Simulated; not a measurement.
# O8Ge4, PBE: a self-consistent calculation at fixed positions

Program: an electronic-structure code (development build), plane waves with its own PAW datasets. The cell is a known structure type with other elements put in, at an estimated volume. It was generated, and needn't be a real material.

## Input

Lengths are in Å, energies in eV and positions fractional. Keys for the starting density, mixing and convergence are left out.

```yaml
crystal:
  lattice:
    - [5.725167, 0.0, 0.0]
    - [0.0, 3.693821, 0.0]
    - [0.0, 0.0, 6.850702]
  atoms:
    - { symbol: O, position: [0.0196, 0.25, 0.6863] }
    - { symbol: O, position: [0.4804, 0.75, 0.1863] }
    - { symbol: O, position: [0.5196, 0.25, 0.8137] }
    - { symbol: O, position: [0.9804, 0.75, 0.3137] }
    - { symbol: Ge, position: [0.247, 0.25, 0.404] }
    - { symbol: Ge, position: [0.253, 0.75, 0.904] }
    - { symbol: Ge, position: [0.747, 0.25, 0.096] }
    - { symbol: Ge, position: [0.753, 0.75, 0.596] }
    - { symbol: O, position: [0.1545, 0.25, 0.0791] }
    - { symbol: O, position: [0.3455, 0.75, 0.5791] }
    - { symbol: O, position: [0.6545, 0.25, 0.4209] }
    - { symbol: O, position: [0.8455, 0.75, 0.9209] }
kpoints:
  mp_grid: { grid: [3, 5, 3], shift: [0.0, 0.0, 0.0] }
magnetization:
  spin_polarized: false
scf:
  occupations: { method: fermi_dirac }
  lower_state_search: "off"
hamiltonian:
  pseudopotentials: { kind: paw }
  xc: pbe
basis:
  ecutwfc: 420
```

## Result

- Free energy: -21702.8278 eV per cell, -1808.5690 eV per atom (its zero depends on the PAW datasets)
- Energy extrapolated to zero smearing: -21702.7913 eV per cell
- Valence electrons: 104
- k-points at the start of the run: 12
- Spin: not polarised

Electrons near each atom are the smooth valence density's integral over a sphere (radii in Å: O 0.95, Ge 1.40). The spheres may overlap, only waves up to 11 Å⁻¹ are summed, and the values aren't ionic charges.

| Atom | Electrons |
|---|---|
| O 1 | 5.39 |
| O 2 | 5.39 |
| O 3 | 5.39 |
| O 4 | 5.39 |
| Ge 5 | 12.30 |
| Ge 6 | 12.30 |
| Ge 7 | 12.30 |
| Ge 8 | 12.30 |
| O 9 | 5.43 |
| O 10 | 5.43 |
| O 11 | 5.43 |
| O 12 | 5.43 |

Long-wave Fourier components of the smooth valence density, as the integral over the cell of the density times exp(-iG·r), in electrons:

| h k l | d, Å | Re | Im |
|---|---|---|---|
| 1 0 1 | 4.393 | 1.50 | 0.00 |
| 1 0 -1 | 4.393 | 1.50 | 0.00 |
| 0 0 2 | 3.425 | 11.5 | 0.00 |
| 0 1 1 | 3.251 | -14.0 | 0.00 |
| 0 1 -1 | 3.251 | 14.0 | 0.00 |
| 1 0 2 | 2.939 | 21.4 | 0.00 |
| 1 0 -2 | 2.939 | -21.4 | 0.00 |
| 2 0 0 | 2.863 | -26.4 | 0.00 |
| 1 1 1 | 2.827 | 18.7 | 0.00 |
| 1 1 -1 | 2.827 | 18.7 | 0.00 |
| 1 -1 1 | 2.827 | -18.7 | 0.00 |
| 1 -1 -1 | 2.827 | -18.7 | 0.00 |
| 2 0 1 | 2.641 | -4.33 | 0.00 |
| 2 0 -1 | 2.641 | 4.33 | 0.00 |

This state isn't known to be the ground state.
